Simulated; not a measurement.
# Cu2O4Cr2, r2SCAN +U: a self-consistent calculation at fixed positions

Program: an electronic-structure code (development build), plane waves with its own PAW datasets. The cell matches entry 8104066 of the Crystallography Open Database, at 0.961 times its volume per atom.

## Input

Lengths are in Å, energies in eV and positions fractional. Keys for the starting density, mixing and convergence are left out.

```yaml
crystal:
  lattice:
    - [0.0, 1.69402458, 11.2494205]
    - [2.93412517, 0.0, 0.0]
    - [0.0, -1.69401471, 5.62471025]
  atoms:
    - { symbol: Cu, position: [0.0, 0.0, 0.0], spin: 1.0 }
    - { symbol: Cu, position: [0.5, 0.5, 0.0], spin: 1.0 }
    - { symbol: O, position: [0.10792, 0.0, 0.10792], spin: 0.0 }
    - { symbol: O, position: [0.60792, 0.5, 0.10792], spin: 0.0 }
    - { symbol: O, position: [0.39208, 0.5, 0.89208], spin: 0.0 }
    - { symbol: O, position: [0.89208, 0.0, 0.89208], spin: 0.0 }
    - { symbol: Cr, position: [0.0, 0.5, 0.5], spin: 3.0 }
    - { symbol: Cr, position: [0.5, 0.0, 0.5], spin: 3.0 }
kpoints:
  mp_grid: { grid: [4, 6, 7], shift: [0.5, 0.5, 0.5] }
magnetization:
  spin_polarized: true
scf:
  occupations: { method: fermi_dirac }
hamiltonian:
  pseudopotentials: { kind: paw }
  xc: r2scan
  hubbard:
    projectors: all-electron-ortho-atomic
    sites:
      - { species: Cr, l: d, u: 6.53, j: 0.45 }
      - { species: Cu, l: d, u: 4.18, j: 0.51 }
basis:
  ecutwfc: 500
```

## Result

- Free energy: -22298.7441 eV per cell, -2787.3430 eV per atom (its zero depends on the PAW datasets)
- Energy extrapolated to zero smearing: -22298.7441 eV per cell
- Valence electrons: 90
- k-points at the start of the run: 42
- Spin: collinear
- Total spin moment of the cell: about 6.0 μB

Electrons near each atom are the smooth valence density's integral over a sphere (radii in Å: Cu 1.40, O 0.95, Cr 1.40). The spheres may overlap, only waves up to 11 Å⁻¹ are summed, and the values aren't ionic charges. The spin moments are the program's own, from other spheres that don't overlap.

| Atom | Electrons | Spin moment, μB |
|---|---|---|
| Cu 1 | 19.15 | 0.00 |
| Cu 2 | 19.15 | 0.00 |
| O 3 | 5.88 | -0.01 |
| O 4 | 5.88 | -0.01 |
| O 5 | 5.88 | -0.01 |
| O 6 | 5.88 | -0.01 |
| Cr 7 | 14.25 | 2.46 |
| Cr 8 | 14.25 | 2.46 |

Long-wave Fourier components of the smooth valence density, as its integral over the cell times exp(-iG·r), in electrons:

| h k l | d, Å | Re | Im |
|---|---|---|---|
| 2 0 1 | 5.625 | 0.70 | 0.00 |
| 4 0 2 | 2.812 | 35.7 | 0.00 |
| 1 1 0 | 2.513 | 22.6 | 0.00 |
| 1 -1 0 | 2.513 | 22.6 | 0.00 |
| 0 0 1 | 2.513 | 22.6 | 0.00 |
| 2 0 0 | 2.433 | 45.3 | 0.00 |
| 1 1 1 | 2.433 | 45.3 | 0.00 |
| 1 -1 1 | 2.433 | 45.3 | 0.00 |
| 3 1 1 | 2.177 | 26.4 | 0.00 |
| 3 -1 1 | 2.177 | 26.4 | 0.00 |
| 2 0 2 | 2.177 | 26.4 | 0.00 |
| 4 0 1 | 2.030 | -2.35 | 0.00 |
| 3 1 2 | 2.030 | -2.35 | 0.00 |
| 3 -1 2 | 2.030 | -2.35 | 0.00 |

This state isn't known to be the ground state.
